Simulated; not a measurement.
# Ga3LaPd2, PBE: a self-consistent calculation at fixed positions

Program: an electronic-structure code (development build), plane waves with its own PAW datasets. The cell matches entry 1527127 of the Crystallography Open Database, at 1.016 times its volume per atom.

## Input

Lengths are in Å, energies in eV and positions fractional. Keys for the starting density, mixing and convergence are left out.

```yaml
crystal:
  lattice:
    - [5.472171, 0.0, 0.0]
    - [-2.736086, 4.73904, 0.0]
    - [0.0, 0.0, 4.298048]
  atoms:
    - { symbol: Ga, position: [0.5, 0.0, 0.5] }
    - { symbol: Ga, position: [0.5, 0.5, 0.5] }
    - { symbol: Ga, position: [0.0, 0.5, 0.5] }
    - { symbol: La, position: [0.0, 0.0, 0.0] }
    - { symbol: Pd, position: [0.3333, 0.6667, 0.0] }
    - { symbol: Pd, position: [0.6666, 0.3333, 0.0] }
kpoints:
  mp_grid: { grid: [4, 4, 4], shift: [0.0, 0.0, 0.0] }
magnetization:
  spin_polarized: false
scf:
  occupations: { method: fermi_dirac }
  lower_state_search: "off"
hamiltonian:
  pseudopotentials: { kind: paw }
  xc: pbe
basis:
  ecutwfc: 420
```

## Result

- Free energy: -31549.2535 eV per cell, -5258.2089 eV per atom (its zero depends on the PAW datasets)
- Energy extrapolated to zero smearing: -31549.1725 eV per cell
- Valence electrons: 86
- k-points at the start of the run: 21
- Spin: not polarised

Electrons near each atom are the smooth valence density's integral over a sphere (radii in Å: Ga 1.40, La 1.40, Pd 1.40). The spheres may overlap, only waves up to 11 Å⁻¹ are summed, and the values aren't ionic charges.

| Atom | Electrons |
|---|---|
| Ga 1 | 12.14 |
| Ga 2 | 12.14 |
| Ga 3 | 12.14 |
| La 4 | 8.13 |
| Pd 5 | 17.45 |
| Pd 6 | 17.45 |

Long-wave Fourier components of the smooth valence density, as its integral over the cell times exp(-iG·r), in electrons:

| h k l | d, Å | Re | Im |
|---|---|---|---|
| 0 1 0 | 4.739 | -19.0 | 0.00 |
| 1 -1 0 | 4.739 | -19.0 | 0.00 |
| 1 0 0 | 4.739 | -19.0 | 0.00 |
| 0 0 1 | 4.298 | 3.37 | 0.00 |
| 0 1 1 | 3.184 | 1.55 | 0.00 |
| 0 1 -1 | 3.184 | 1.55 | 0.00 |
| 1 0 1 | 3.184 | 1.55 | 0.00 |
| 1 0 -1 | 3.184 | 1.55 | 0.00 |
| 1 -1 1 | 3.184 | 1.55 | 0.00 |
| 1 -1 -1 | 3.184 | 1.55 | 0.00 |
| 1 1 0 | 2.736 | 16.2 | 0.01 |
| 1 -2 0 | 2.736 | 16.2 | 0.01 |
| 2 -1 0 | 2.736 | 16.2 | 0.01 |
| 0 2 0 | 2.369 | 16.6 | 0.00 |

This state isn't known to be the ground state.
